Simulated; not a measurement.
# Se3Ca3Pb3, a composed functional: a self-consistent calculation at fixed positions

Program: an electronic-structure code (development build), plane waves with its own PAW datasets. The cell is a known structure type with other elements put in, at an estimated volume. It was generated, and needn't be a real material.

## Input

Lengths are in Å, energies in eV and positions fractional. Keys for the starting density, mixing and convergence are left out.

```yaml
crystal:
  lattice:
    - [8.179694, 0.0, 0.0]
    - [-4.089847, 7.083823, 0.0]
    - [0.0, 0.0, 4.048662]
  atoms:
    - { symbol: Se, position: [0.3333, 0.6667, 0.0] }
    - { symbol: Se, position: [0.6667, 0.3333, 0.0] }
    - { symbol: Ca, position: [0.605, 0.0, 0.5] }
    - { symbol: Ca, position: [0.395, 0.395, 0.5] }
    - { symbol: Ca, position: [0.0, 0.605, 0.5] }
    - { symbol: Pb, position: [0.26, 0.0, 0.0] }
    - { symbol: Pb, position: [0.74, 0.74, 0.0] }
    - { symbol: Pb, position: [0.0, 0.26, 0.0] }
    - { symbol: Se, position: [0.0, 0.0, 0.5] }
kpoints:
  mp_grid: { grid: [3, 3, 5], shift: [0.0, 0.0, 0.0] }
magnetization:
  spin_polarized: false
scf:
  occupations: { method: gaussian, width: 0.2107 }
  lower_state_search: "off"
hamiltonian:
  pseudopotentials: { kind: paw }
  xc: { exchange: r2scan, correlation: pbesol }
basis:
  ecutwfc: 500
```

## Result

- Free energy: -57740.9192 eV per cell, -6415.6577 eV per atom (its zero depends on the PAW datasets)
- Energy extrapolated to zero smearing: -57740.8683 eV per cell
- Valence electrons: 120
- k-points at the start of the run: 12
- Spin: not polarised

Electrons near each atom are the smooth valence density's integral over a sphere (radii in Å: Se 1.40, Ca 1.40, Pb 1.40). The spheres may overlap, only waves up to 11 Å⁻¹ are summed, and the values aren't ionic charges.

| Atom | Electrons |
|---|---|
| Se 1 | 15.06 |
| Se 2 | 15.06 |
| Ca 3 | 8.38 |
| Ca 4 | 8.38 |
| Ca 5 | 8.38 |
| Pb 6 | 12.04 |
| Pb 7 | 12.04 |
| Pb 8 | 12.04 |
| Se 9 | 15.13 |

Long-wave Fourier components of the smooth valence density, as its integral over the cell times exp(-iG·r), in electrons:

| h k l | d, Å | Re | Im |
|---|---|---|---|
| 0 1 0 | 7.084 | 5.70 | 0.00 |
| 1 0 0 | 7.084 | 5.70 | 0.00 |
| 1 -1 0 | 7.084 | 5.69 | 0.00 |
| 1 1 0 | 4.090 | 18.5 | -5.48 |
| 1 -2 0 | 4.090 | 18.5 | -5.48 |
| 2 -1 0 | 4.090 | 18.5 | 5.48 |
| 0 0 1 | 4.049 | 21.2 | 0.00 |
| 0 2 0 | 3.542 | 0.66 | 0.00 |
| 2 0 0 | 3.542 | 0.66 | 0.00 |
| 2 -2 0 | 3.542 | 0.68 | 0.00 |
| 0 1 1 | 3.515 | -12.8 | 0.00 |
| 0 1 -1 | 3.515 | -12.8 | 0.00 |
| 1 0 1 | 3.515 | -12.8 | 0.00 |
| 1 0 -1 | 3.515 | -12.8 | 0.00 |

This state isn't known to be the ground state.
